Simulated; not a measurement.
# K2Br2O6, PBE: a self-consistent calculation at fixed positions

Program: an electronic-structure code (development build), plane waves with its own PAW datasets. The cell is strained, with displaced atoms. It was generated, and needn't be a real material.

## Input

Lengths are in Å, energies in eV and positions fractional. Keys for the starting density, mixing and convergence are left out.

```yaml
crystal:
  lattice:
    - [2.939324, 5.033208, 0.111131]
    - [-2.846138, 1.682018, 2.586395]
    - [3.16646, -1.692706, 5.533421]
  atoms:
    - { symbol: K, position: [0.994088, 0.022426, 0.998824] }
    - { symbol: K, position: [0.491062, 0.979297, 0.492246] }
    - { symbol: Br, position: [0.001327, 0.455597, 0.50783] }
    - { symbol: Br, position: [0.494431, 0.498926, 0.977204] }
    - { symbol: O, position: [0.011912, 0.105211, 0.549196] }
    - { symbol: O, position: [0.505222, 0.119008, 0.035233] }
    - { symbol: O, position: [0.223286, 0.541962, 0.338228] }
    - { symbol: O, position: [0.708, 0.526333, 0.836151] }
    - { symbol: O, position: [0.28574, 0.570577, 0.834966] }
    - { symbol: O, position: [0.80456, 0.53845, 0.320502] }
kpoints:
  mp_grid: { grid: [3, 4, 3], shift: [0.0, 0.5, 0.5] }
magnetization:
  spin_polarized: false
scf:
  occupations: { method: fermi_dirac }
  lower_state_search: "off"
hamiltonian:
  pseudopotentials: { kind: paw }
  xc: pbe
basis:
  ecutwfc: 420
```

## Result

- Free energy: -12035.4471 eV per cell, -1203.5447 eV per atom (its zero depends on the PAW datasets)
- Energy extrapolated to zero smearing: -12035.4471 eV per cell
- Valence electrons: 68
- k-points at the start of the run: 18
- Spin: not polarised

Electrons near each atom are the smooth valence density's integral over a sphere (radii in Å: K 1.40, Br 1.40, O 0.95). The spheres may overlap, only waves up to 11 Å⁻¹ are summed, and the values aren't ionic charges.

| Atom | Electrons |
|---|---|
| K 1 | 7.83 |
| K 2 | 7.83 |
| Br 3 | 8.81 |
| Br 4 | 9.49 |
| O 5 | 6.00 |
| O 6 | 5.83 |
| O 7 | 5.71 |
| O 8 | 5.95 |
| O 9 | 5.88 |
| O 10 | 5.68 |

Long-wave Fourier components of the smooth valence density, as the integral over the cell of the density times exp(-iG·r), in electrons:

| h k l | d, Å | Re | Im |
|---|---|---|---|
| 0 0 1 | 6.566 | 0.50 | 0.89 |
| 1 0 0 | 5.825 | 0.06 | -0.90 |
| 1 0 1 | 4.436 | -7.61 | -0.06 |
| 1 0 -1 | 4.283 | -7.99 | 3.37 |
| 0 1 0 | 4.181 | -7.15 | -2.07 |
| 0 1 1 | 3.676 | -0.52 | -0.92 |
| 1 1 0 | 3.417 | 1.55 | -2.37 |
| 0 1 -1 | 3.394 | -0.28 | -0.76 |
| 1 -1 0 | 3.376 | -1.18 | 1.71 |
| 0 0 2 | 3.283 | 15.0 | 12.6 |
| 1 1 1 | 3.153 | 14.7 | 13.0 |
| 1 -1 -1 | 3.067 | 12.2 | -10.6 |
| 1 -1 1 | 2.943 | 6.99 | -0.26 |
| 1 1 -1 | 2.922 | 7.81 | -0.99 |

This state isn't known to be the ground state.
